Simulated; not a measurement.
# MgCl2, PBEsol: a self-consistent calculation at fixed positions

Program: an electronic-structure code (development build), plane waves with its own PAW datasets. The cell is strained, with displaced atoms. It was generated, and needn't be a real material.

## Input

Lengths are in Å, energies in eV and positions fractional. Keys for the starting density, mixing and convergence are left out.

```yaml
crystal:
  lattice:
    - [3.654022, 0.001262, 0.006238]
    - [-1.825918, 3.151381, 0.00074]
    - [0.009441, -2.094072, 5.945707]
  atoms:
    - { symbol: Mg, position: [0.929079, 0.973657, 0.01513] }
    - { symbol: Cl, position: [0.261741, 0.475268, 0.731398] }
    - { symbol: Cl, position: [0.749407, 0.511095, 0.261424] }
kpoints:
  mp_grid: { grid: [6, 6, 3], shift: [0.5, 0.5, 0.0] }
magnetization:
  spin_polarized: false
scf:
  occupations: { method: cold, width: 0.043 }
  lower_state_search: "off"
hamiltonian:
  pseudopotentials: { kind: paw }
  xc: pbesol
basis:
  ecutwfc: 420
```

## Result

- Free energy: -4038.8823 eV per cell, -1346.2941 eV per atom (its zero depends on the PAW datasets)
- Energy extrapolated to zero smearing: -4038.8823 eV per cell
- Valence electrons: 24
- k-points at the start of the run: 54
- Spin: not polarised

Electrons near each atom are the smooth valence density's integral over a sphere (radii in Å: Mg 1.40, Cl 1.28). The spheres may overlap, only waves up to 11 Å⁻¹ are summed, and the values aren't ionic charges.

| Atom | Electrons |
|---|---|
| Mg 1 | 8.86 |
| Cl 2 | 6.18 |
| Cl 3 | 6.22 |

Long-wave Fourier components of the smooth valence density, as its integral over the cell times exp(-iG·r), in electrons:

| h k l | d, Å | Re | Im |
|---|---|---|---|
| 0 0 1 | 5.948 | 7.57 | -0.80 |
| 1 0 0 | 3.116 | 6.10 | 3.12 |
| 1 -1 0 | 3.111 | 7.93 | 1.89 |
| 0 1 -1 | 3.103 | 6.70 | 1.84 |
| 1 -1 1 | 2.981 | -0.03 | 1.70 |
| 1 0 -1 | 2.977 | -0.88 | 4.07 |
| 0 1 0 | 2.974 | 0.01 | 0.88 |
| 0 0 2 | 2.974 | 0.04 | -1.66 |
| 1 0 1 | 2.585 | 11.6 | 2.20 |
| 1 -1 -1 | 2.577 | 11.4 | 1.90 |
| 0 1 -2 | 2.571 | 11.6 | 2.28 |
| 1 -1 2 | 2.368 | 6.32 | 0.60 |
| 0 1 1 | 2.365 | 7.09 | 0.52 |
| 1 0 -2 | 2.362 | 5.94 | 3.71 |

This state isn't known to be the ground state.
